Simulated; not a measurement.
# S2PtRb2, a composed functional: a self-consistent calculation at fixed positions

Program: an electronic-structure code (development build), plane waves with its own PAW datasets. The cell is strained, with displaced atoms. It was generated, and needn't be a real material.

## Input

Lengths are in Å, energies in eV and positions fractional. Keys for the starting density, mixing and convergence are left out.

```yaml
crystal:
  lattice:
    - [-0.017964, 0.014756, 3.553672]
    - [4.660397, -3.524708, 1.737623]
    - [4.728956, 3.592834, -1.786334]
  atoms:
    - { symbol: S, position: [0.704892, 0.807113, 0.188423] }
    - { symbol: S, position: [0.256575, 0.172183, 0.767002] }
    - { symbol: Pt, position: [0.970202, 0.004801, 0.004528] }
    - { symbol: Rb, position: [0.467659, 0.678922, 0.669999] }
    - { symbol: Rb, position: [0.517858, 0.354761, 0.290346] }
kpoints:
  mp_grid: { grid: [4, 2, 2], shift: [0, 0, 0] }
magnetization:
  spin_polarized: false
scf:
  occupations: { method: fermi_dirac }
hamiltonian:
  pseudopotentials: { kind: paw }
  xc: { exchange: pbesol, correlation: pbesol, exx: { coeff: 0.373 } }
basis:
  ecutwfc: 420
```

## Result

The hybrid ran on the mesh above. Its free energy and density were then corrected to a 6×3×3 mesh, by adding the change that a PBEsol run showed between the two meshes.

- Free energy: -20715.7378 eV per cell, -4143.1476 eV per atom (its zero depends on the PAW datasets)
- Valence electrons: 48
- k-points at the start of the run: 12
- Spin: not polarised

Electrons near each atom are the smooth valence density's integral over a sphere (radii in Å: S 1.32, Pt 1.40, Rb 1.40). The spheres may overlap, only waves up to 11 Å⁻¹ are summed, and the values aren't ionic charges.

| Atom | Electrons |
|---|---|
| S 1 | 5.79 |
| S 2 | 5.58 |
| Pt 3 | 17.51 |
| Rb 4 | 7.50 |
| Rb 5 | 7.51 |

Long-wave Fourier components of the smooth valence density, as the integral over the cell of the density times exp(-iG·r), in electrons:

| h k l | d, Å | Re | Im |
|---|---|---|---|
| 0 0 1 | 5.719 | 12.7 | -0.75 |
| 0 1 0 | 5.640 | 12.2 | 0.56 |
| 0 1 1 | 4.694 | 15.4 | 0.75 |
| 0 1 -1 | 3.566 | 16.7 | -1.88 |
| 1 0 -1 | 3.335 | 7.32 | 2.55 |
| 1 1 0 | 3.312 | 11.8 | 0.33 |
| 1 0 0 | 3.191 | 1.62 | 1.64 |
| 1 1 -1 | 3.170 | 0.21 | 3.53 |
| 0 1 2 | 2.881 | 18.1 | 0.32 |
| 0 0 2 | 2.859 | 0.73 | -3.18 |
| 0 2 1 | 2.851 | 20.2 | -0.85 |
| 0 2 0 | 2.820 | 3.72 | -0.28 |
| 1 0 -2 | 2.646 | 13.7 | 1.37 |
| 1 -1 -1 | 2.643 | 12.9 | 2.60 |

This state isn't known to be the ground state.
